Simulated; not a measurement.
# Ir3ScSi, r2SCAN: a self-consistent calculation at fixed positions

Program: an electronic-structure code (development build), plane waves with its own PAW datasets. The cell is a known structure type with other elements put in, at an estimated volume. It was generated, and needn't be a real material.

## Input

Lengths are in Å, energies in eV and positions fractional. Keys for the starting density, mixing and convergence are left out.

```yaml
crystal:
  lattice:
    - [4.11384829, 0.0, 0.0]
    - [0.0, 4.11384829, 0.0]
    - [0.0, 0.0, 4.11384829]
  atoms:
    - { symbol: Ir, position: [0.0, 0.5, 0.5] }
    - { symbol: Ir, position: [0.5, 0.0, 0.5] }
    - { symbol: Ir, position: [0.5, 0.5, 0.0] }
    - { symbol: Sc, position: [0.0, 0.0, 0.0] }
    - { symbol: Si, position: [0.5, 0.5, 0.5] }
kpoints:
  mp_grid: { grid: [5, 5, 5], shift: [0.0, 0.0, 0.0] }
magnetization:
  spin_polarized: false
scf:
  occupations: { method: gaussian, width: 0.0509 }
  lower_state_search: "off"
hamiltonian:
  pseudopotentials: { kind: paw }
  xc: r2scan
basis:
  ecutwfc: 500
```

## Result

- Free energy: -38624.2341 eV per cell, -7724.8468 eV per atom (its zero depends on the PAW datasets)
- Energy extrapolated to zero smearing: -38624.2335 eV per cell
- Valence electrons: 66
- k-points at the start of the run: 10
- Spin: not polarised

Electrons near each atom are the smooth valence density's integral over a sphere (radii in Å: Ir 1.40, Sc 1.40, Si 1.40). The spheres may overlap, only waves up to 11 Å⁻¹ are summed, and the values aren't ionic charges.

| Atom | Electrons |
|---|---|
| Ir 1 | 16.68 |
| Ir 2 | 16.68 |
| Ir 3 | 16.68 |
| Sc 4 | 9.59 |
| Si 5 | 7.75 |

Long-wave Fourier components of the smooth valence density, as its integral over the cell times exp(-iG·r), in electrons:

| h k l | d, Å | Re | Im |
|---|---|---|---|
| 0 0 1 | 4.114 | -6.90 | 0.00 |
| 0 1 0 | 4.114 | -6.90 | 0.00 |
| 1 0 0 | 4.114 | -6.90 | 0.00 |
| 0 1 1 | 2.909 | -2.61 | 0.00 |
| 0 1 -1 | 2.909 | -2.61 | 0.00 |
| 1 0 1 | 2.909 | -2.61 | 0.00 |
| 1 0 -1 | 2.909 | -2.61 | 0.00 |
| 1 1 0 | 2.909 | -2.61 | 0.00 |
| 1 -1 0 | 2.909 | -2.61 | 0.00 |
| 1 1 1 | 2.375 | 27.2 | 0.00 |
| 1 1 -1 | 2.375 | 27.2 | 0.00 |
| 1 -1 1 | 2.375 | 27.2 | 0.00 |
| 1 -1 -1 | 2.375 | 27.2 | 0.00 |
| 0 0 2 | 2.057 | 22.3 | 0.00 |

This state isn't known to be the ground state.
